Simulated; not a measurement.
# PSrS4Zn, r2SCAN: a self-consistent calculation at fixed positions

Program: an electronic-structure code (development build), plane waves with its own PAW datasets. The cell is a known structure type with other elements put in, at an estimated volume, with no exact symmetry. It was generated, and needn't be a real material.

## Input

Lengths are in Å, energies in eV and positions fractional. Keys for the starting density, mixing and convergence are left out.

```yaml
crystal:
  lattice:
    - [-0.00292503, 6.08328047, 0.00856651]
    - [6.08906597, -0.00292503, 0.00585304]
    - [3.03852352, 3.03352365, -4.72006228]
  atoms:
    - { symbol: P, position: [0.785644, 0.251209, 0.490682] }
    - { symbol: Sr, position: [0.523907, 0.476648, 0.999558] }
    - { symbol: S, position: [0.373323, 0.926699, 0.742207] }
    - { symbol: S, position: [0.085592, 0.202036, 0.211098] }
    - { symbol: S, position: [0.872605, 0.38789, 0.714201] }
    - { symbol: S, position: [0.658445, 0.606772, 0.267248] }
    - { symbol: Zn, position: [0.02409, 0.011959, 0.011439] }
kpoints:
  mp_grid: { grid: [4, 4, 4], shift: [0.5, 0.0, 0.0] }
magnetization:
  spin_polarized: false
scf:
  occupations: { method: fermi_dirac, width: 0.0266 }
  lower_state_search: "off"
hamiltonian:
  pseudopotentials: { kind: paw }
  xc: r2scan
basis:
  ecutwfc: 500
```

## Result

- Free energy: -11266.0695 eV per cell, -1609.4385 eV per atom (its zero depends on the PAW datasets)
- Energy extrapolated to zero smearing: -11266.0602 eV per cell
- Valence electrons: 51
- k-points at the start of the run: 32
- Spin: not polarised

Electrons near each atom are the smooth valence density's integral over a sphere (radii in Å: P 1.39, Sr 1.40, S 1.32, Zn 1.40). The spheres may overlap, only waves up to 11 Å⁻¹ are summed, and the values aren't ionic charges.

| Atom | Electrons |
|---|---|
| P 1 | 4.80 |
| Sr 2 | 8.41 |
| S 3 | 5.30 |
| S 4 | 5.69 |
| S 5 | 5.50 |
| S 6 | 5.33 |
| Zn 7 | 11.28 |

Long-wave Fourier components of the smooth valence density, as its integral over the cell times exp(-iG·r), in electrons:

| h k l | d, Å | Re | Im |
|---|---|---|---|
| 0 1 0 | 5.124 | 1.39 | -7.50 |
| 1 0 0 | 5.122 | 5.11 | 4.21 |
| 0 1 1 | 5.115 | 3.64 | 2.88 |
| 1 0 1 | 5.109 | 4.64 | -7.39 |
| 0 0 1 | 4.727 | 13.2 | -0.76 |
| 1 -1 0 | 4.306 | 12.1 | -2.40 |
| 1 1 1 | 4.301 | 13.0 | -2.00 |
| 1 1 0 | 3.187 | 13.3 | -13.8 |
| 1 -1 -1 | 3.184 | 13.9 | 9.19 |
| 1 -1 1 | 3.182 | 18.3 | -12.9 |
| 1 1 2 | 3.176 | 14.5 | 7.82 |
| 0 2 1 | 3.045 | 4.82 | 2.42 |
| 2 0 1 | 3.042 | 4.33 | -6.46 |
| 1 0 -1 | 2.801 | 3.02 | -1.19 |

This state isn't known to be the ground state.
